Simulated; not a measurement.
# Al4Eu2WCl6, r2SCAN: a self-consistent calculation at fixed positions

Program: an electronic-structure code (development build), plane waves with its own PAW datasets. The cell is a stack of two films. It was generated, and needn't be a real material.

## Input

Lengths are in Å, energies in eV and positions fractional. Keys for the starting density, mixing and convergence are left out.

```yaml
crystal:
  lattice:
    - [5.981727, 0.051104, -0.005134]
    - [3.03512, 5.339138, 0.009542]
    - [-0.009582, 0.026094, 10.895861]
  atoms:
    - { symbol: Al, position: [0.584422, 0.112532, 0.076871] }
    - { symbol: Al, position: [0.589767, 0.614468, 0.076688] }
    - { symbol: Al, position: [0.084938, 0.114069, 0.072423] }
    - { symbol: Al, position: [0.763047, 0.276321, 0.276617] }
    - { symbol: Eu, position: [0.093409, 0.609805, 0.226054] }
    - { symbol: Eu, position: [0.431948, 0.938296, 0.32857] }
    - { symbol: W, position: [0.282183, 0.524532, 0.686744] }
    - { symbol: Cl, position: [0.576976, 0.532751, 0.807056] }
    - { symbol: Cl, position: [0.986098, 0.820295, 0.807247] }
    - { symbol: Cl, position: [0.280456, 0.237997, 0.811262] }
    - { symbol: Cl, position: [0.991135, 0.523099, 0.555339] }
    - { symbol: Cl, position: [0.572652, 0.232508, 0.556597] }
    - { symbol: Cl, position: [0.287433, 0.821766, 0.557614] }
kpoints:
  mp_grid: { grid: [4, 4, 2], shift: [0.0, 0.5, 0.5] }
magnetization:
  spin_polarized: false
scf:
  occupations: { method: fermi_dirac, width: 0.1306 }
  lower_state_search: standard
hamiltonian:
  pseudopotentials: { kind: paw }
  xc: r2scan
basis:
  ecutwfc: 500
```

## Result

- Free energy: -36613.0800 eV per cell, -2816.3908 eV per atom (its zero depends on the PAW datasets)
- Energy extrapolated to zero smearing: -36612.6720 eV per cell
- Valence electrons: 102
- k-points at the start of the run: 16
- Spin: not polarised

Electrons near each atom are the smooth valence density's integral over a sphere (radii in Å: Al 1.40, Eu 1.40, W 1.40, Cl 1.28). The spheres may overlap, only waves up to 11 Å⁻¹ are summed, and the values aren't ionic charges.

| Atom | Electrons |
|---|---|
| Al 1 | 1.77 |
| Al 2 | 1.76 |
| Al 3 | 1.76 |
| Al 4 | 1.84 |
| Eu 5 | 14.68 |
| Eu 6 | 14.68 |
| W 7 | 12.93 |
| Cl 8 | 6.34 |
| Cl 9 | 6.32 |
| Cl 10 | 6.33 |
| Cl 11 | 6.33 |
| Cl 12 | 6.32 |
| Cl 13 | 6.33 |

Long-wave Fourier components of the smooth valence density, as its integral over the cell times exp(-iG·r), in electrons:

| h k l | d, Å | Re | Im |
|---|---|---|---|
| 0 0 1 | 10.896 | -15.2 | 1.59 |
| 0 0 2 | 5.448 | -27.1 | -4.44 |
| 0 1 0 | 5.313 | -12.9 | 13.5 |
| 1 1 0 | 5.250 | -5.85 | 15.8 |
| 1 0 0 | 5.175 | -5.64 | -26.0 |
| 0 1 1 | 4.784 | 7.51 | -16.0 |
| 0 1 -1 | 4.767 | -9.09 | 11.2 |
| 1 1 1 | 4.731 | -7.02 | 14.3 |
| 1 1 -1 | 4.728 | 10.7 | -13.9 |
| 1 0 -1 | 4.681 | 4.93 | 9.41 |
| 1 0 1 | 4.668 | 9.68 | 4.87 |
| 0 1 2 | 3.813 | 8.66 | 6.79 |
| 0 1 -2 | 3.795 | 9.96 | -26.9 |
| 1 1 2 | 3.782 | 19.6 | -19.7 |

This state isn't known to be the ground state.
